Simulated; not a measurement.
# Cu5Eu, PBE +U: a self-consistent calculation at fixed positions

Program: an electronic-structure code (development build), plane waves with its own PAW datasets. The cell is a known structure type with other elements put in, then strained and with its atoms displaced. It was generated, and needn't be a real material.

## Input

Lengths are in Å, energies in eV and positions fractional. Keys for the starting density, mixing and convergence are left out.

```yaml
crystal:
  lattice:
    - [2.557884, 4.381367, -0.031071]
    - [-2.615383, 4.414564, 0.030323]
    - [-0.049053, -0.000345, 4.161469]
  atoms:
    - { symbol: Cu, position: [0.35052, 0.307449, 0.00049] }
    - { symbol: Cu, position: [0.656006, 0.675183, 0.021187] }
    - { symbol: Eu, position: [0.995066, 0.982035, 0.046943] }
    - { symbol: Cu, position: [0.485478, 0.541574, 0.515984] }
    - { symbol: Cu, position: [0.491103, 0.997682, 0.509145] }
    - { symbol: Cu, position: [0.986651, 0.518732, 0.532854] }
kpoints:
  mp_grid: { grid: [4, 4, 4], shift: [0.0, 0.0, 0.5] }
magnetization:
  spin_polarized: true
scf:
  occupations: { method: fermi_dirac }
hamiltonian:
  pseudopotentials: { kind: paw }
  xc: pbe
  hubbard:
    projectors: all-electron-ortho-atomic
    sites:
      - { species: Cu, l: d, u: 5.41, j: 0.82 }
      - { species: Eu, l: f, u: 6.94, j: 0.54 }
basis:
  ecutwfc: 420
```

## Result

- Free energy: -41890.1352 eV per cell, -6981.6892 eV per atom (its zero depends on the PAW datasets)
- Energy extrapolated to zero smearing: -41890.0829 eV per cell
- Valence electrons: 112
- k-points at the start of the run: 32
- Spin: collinear
- Total spin moment of the cell: about 7.3 μB

Electrons near each atom are the smooth valence density's integral over a sphere (radii in Å: Cu 1.40, Eu 1.40). The spheres may overlap, only waves up to 11 Å⁻¹ are summed, and the values aren't ionic charges. The spin moments are the program's own, from other spheres that don't overlap.

| Atom | Electrons | Spin moment, μB |
|---|---|---|
| Cu 1 | 18.61 | 0.01 |
| Cu 2 | 18.72 | 0.01 |
| Eu 3 | 14.91 | 6.86 |
| Cu 4 | 18.70 | 0.02 |
| Cu 5 | 18.72 | 0.02 |
| Cu 6 | 18.66 | 0.02 |

Long-wave Fourier components of the smooth valence density, as the integral over the cell of the density times exp(-iG·r), in electrons:

| h k l | d, Å | Re | Im |
|---|---|---|---|
| 0 1 0 | 4.484 | -16.8 | 7.25 |
| 1 0 0 | 4.433 | -23.1 | -0.28 |
| 1 1 0 | 4.398 | -21.6 | -2.19 |
| 0 0 1 | 4.161 | -4.28 | 0.13 |
| 0 1 1 | 3.081 | 12.8 | -11.0 |
| 1 0 -1 | 3.065 | 6.01 | 2.56 |
| 1 1 -1 | 3.023 | 9.85 | 8.22 |
| 1 1 1 | 3.022 | 7.75 | -0.29 |
| 0 1 -1 | 3.019 | 10.1 | 0.13 |
| 1 0 1 | 3.003 | 9.08 | 0.43 |
| 1 -1 0 | 2.586 | 20.8 | -1.28 |
| 1 2 0 | 2.565 | 22.4 | 6.94 |
| 2 1 0 | 2.536 | 21.5 | 3.88 |
| 0 2 0 | 2.242 | 25.5 | -8.92 |

This state isn't known to be the ground state.
